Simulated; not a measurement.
# FeSnAg2S4, PBE: a self-consistent calculation at fixed positions

Program: an electronic-structure code (development build), plane waves with its own PAW datasets. The cell is strained, with displaced atoms. It was generated, and needn't be a real material.

## Input

Lengths are in Å, energies in eV and positions fractional. Keys for the starting density, mixing and convergence are left out.

```yaml
crystal:
  lattice:
    - [0.019988, 5.523804, -0.01999]
    - [5.593539, 0.019988, 0.089343]
    - [2.721468, 2.790981, -5.332272]
  atoms:
    - { symbol: Fe, position: [0.976483, 0.985916, 0.010488] }
    - { symbol: Sn, position: [0.489618, 0.493104, 0.001763] }
    - { symbol: Ag, position: [0.260792, 0.747092, 0.490886] }
    - { symbol: Ag, position: [0.741595, 0.254037, 0.508326] }
    - { symbol: S, position: [0.372278, 0.374742, 0.742997] }
    - { symbol: S, position: [0.63582, 0.102023, 0.257945] }
    - { symbol: S, position: [0.895787, 0.88957, 0.732466] }
    - { symbol: S, position: [0.115789, 0.646954, 0.256846] }
kpoints:
  mp_grid: { grid: [4, 4, 4], shift: [0.5, 0.0, 0.5] }
magnetization:
  spin_polarized: false
scf:
  occupations: { method: fermi_dirac }
  lower_state_search: "off"
hamiltonian:
  pseudopotentials: { kind: paw }
  xc: pbe
basis:
  ecutwfc: 420
```

## Result

- Free energy: -29293.6771 eV per cell, -3661.7096 eV per atom (its zero depends on the PAW datasets)
- Energy extrapolated to zero smearing: -29293.5349 eV per cell
- Valence electrons: 92
- k-points at the start of the run: 32
- Spin: not polarised

Electrons near each atom are the smooth valence density's integral over a sphere (radii in Å: Fe 1.40, Sn 1.40, Ag 1.40, S 1.32). The spheres may overlap, only waves up to 11 Å⁻¹ are summed, and the values aren't ionic charges.

| Atom | Electrons |
|---|---|
| Fe 1 | 15.63 |
| Sn 2 | 12.32 |
| Ag 3 | 18.47 |
| Ag 4 | 18.36 |
| S 5 | 5.56 |
| S 6 | 5.52 |
| S 7 | 5.47 |
| S 8 | 5.53 |

Long-wave Fourier components of the smooth valence density, as its integral over the cell times exp(-iG·r), in electrons:

| h k l | d, Å | Re | Im |
|---|---|---|---|
| 0 0 1 | 5.365 | -8.52 | -1.16 |
| 0 1 0 | 5.025 | 3.33 | 1.34 |
| 1 0 1 | 4.926 | 3.72 | 0.36 |
| 1 0 0 | 4.896 | 1.71 | 1.27 |
| 0 1 1 | 4.895 | 6.31 | -0.84 |
| 1 1 1 | 3.944 | -7.09 | 3.23 |
| 1 -1 0 | 3.915 | -6.60 | 1.08 |
| 1 -1 1 | 3.205 | 46.7 | 11.5 |
| 1 1 0 | 3.204 | 46.9 | 15.0 |
| 1 1 2 | 3.152 | 45.8 | -9.54 |
| 1 -1 -1 | 3.122 | 45.3 | -9.44 |
| 0 1 -1 | 3.058 | 1.42 | 1.61 |
| 1 0 2 | 3.012 | 4.28 | -0.36 |
| 1 0 -1 | 2.992 | 5.32 | 1.67 |

This state isn't known to be the ground state.
